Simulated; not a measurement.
# O3N2H3, a composed functional: a self-consistent calculation at fixed positions

Program: an electronic-structure code (development build), plane waves with its own PAW datasets. The system is an isolated atom, molecule or cluster in a periodic box.

## Input

Lengths are in Å, energies in eV and positions fractional. Keys for the starting density, mixing and convergence are left out.

```yaml
crystal:
  lattice:
    - [10.566002, 0.0, 0.0]
    - [0.0, 12.586601, 0.0]
    - [0.0, 0.0, 11.087924]
  atoms:
    - { symbol: O, position: [0.59323288, 0.399415604, 0.575540284] }
    - { symbol: "N", position: [0.493198251, 0.458173032, 0.605400321], spin: 1.0 }
    - { symbol: O, position: [0.412853566, 0.457000706, 0.509019188] }
    - { symbol: "N", position: [0.448544089, 0.523398946, 0.422779859] }
    - { symbol: O, position: [0.40676712, 0.6229898, 0.451662079] }
    - { symbol: H, position: [0.572740868, 0.328536337, 0.583505522] }
    - { symbol: H, position: [0.546204227, 0.528636652, 0.41874025] }
    - { symbol: H, position: [0.445307315, 0.671463663, 0.394599679] }
kpoints:
  mp_grid: { grid: [1, 1, 1], shift: [0.0, 0.0, 0.0] }
magnetization:
  spin_polarized: true
scf:
  occupations: { method: gaussian, width: 0.0158 }
hamiltonian:
  pseudopotentials: { kind: paw }
  xc:
    exchange: { pbe: { weight: 1.0, kappa: 0.832, mu: 0.2638 } }
    correlation: pbe
basis:
  ecutwfc: 420
```

## Result

- Free energy: -2525.0793 eV per cell, -315.6349 eV per atom (its zero depends on the PAW datasets)
- Energy extrapolated to zero smearing: -2525.0793 eV per cell
- Valence electrons: 31
- k-points at the start of the run: 1
- Spin: collinear
- Total spin moment of the cell: about 1.0 μB

Electrons near each atom are the smooth valence density's integral over a sphere (radii in Å: O 0.95, N 1.02, H 0.66). The spheres may overlap, only waves up to 11 Å⁻¹ are summed, and the values aren't ionic charges. The spin moments are the program's own, from other spheres that don't overlap.

| Atom | Electrons | Spin moment, μB |
|---|---|---|
| O 1 | 6.09 | 0.03 |
| N 2 | 5.43 | 0.38 |
| O 3 | 6.11 | 0.01 |
| N 4 | 5.83 | 0.03 |
| O 5 | 6.01 | 0.00 |
| H 6 | 1.17 | 0.02 |
| H 7 | 0.95 | 0.00 |
| H 8 | 1.05 | 0.00 |

Long-wave Fourier components of the smooth valence density, as its integral over the cell times exp(-iG·r), in electrons:

| h k l | d, Å | Re | Im |
|---|---|---|---|
| 0 1 0 | 12.587 | -26.2 | -1.29 |
| 0 0 1 | 11.088 | -27.1 | 1.51 |
| 1 0 0 | 10.566 | -26.6 | -4.61 |
| 0 1 1 | 8.320 | 27.5 | -0.49 |
| 0 1 -1 | 8.320 | 18.1 | 2.34 |
| 1 1 0 | 8.093 | 26.7 | 5.22 |
| 1 -1 0 | 8.093 | 18.5 | 2.94 |
| 1 0 1 | 7.649 | 20.1 | 3.08 |
| 1 0 -1 | 7.649 | 26.3 | 5.82 |
| 1 1 1 | 6.537 | -24.8 | -3.42 |
| 1 1 -1 | 6.537 | -21.5 | -6.08 |
| 1 -1 1 | 6.537 | -9.76 | -1.85 |
| 1 -1 -1 | 6.537 | -22.4 | -4.34 |
| 0 2 0 | 6.293 | 14.9 | 3.28 |

This state isn't known to be the ground state.
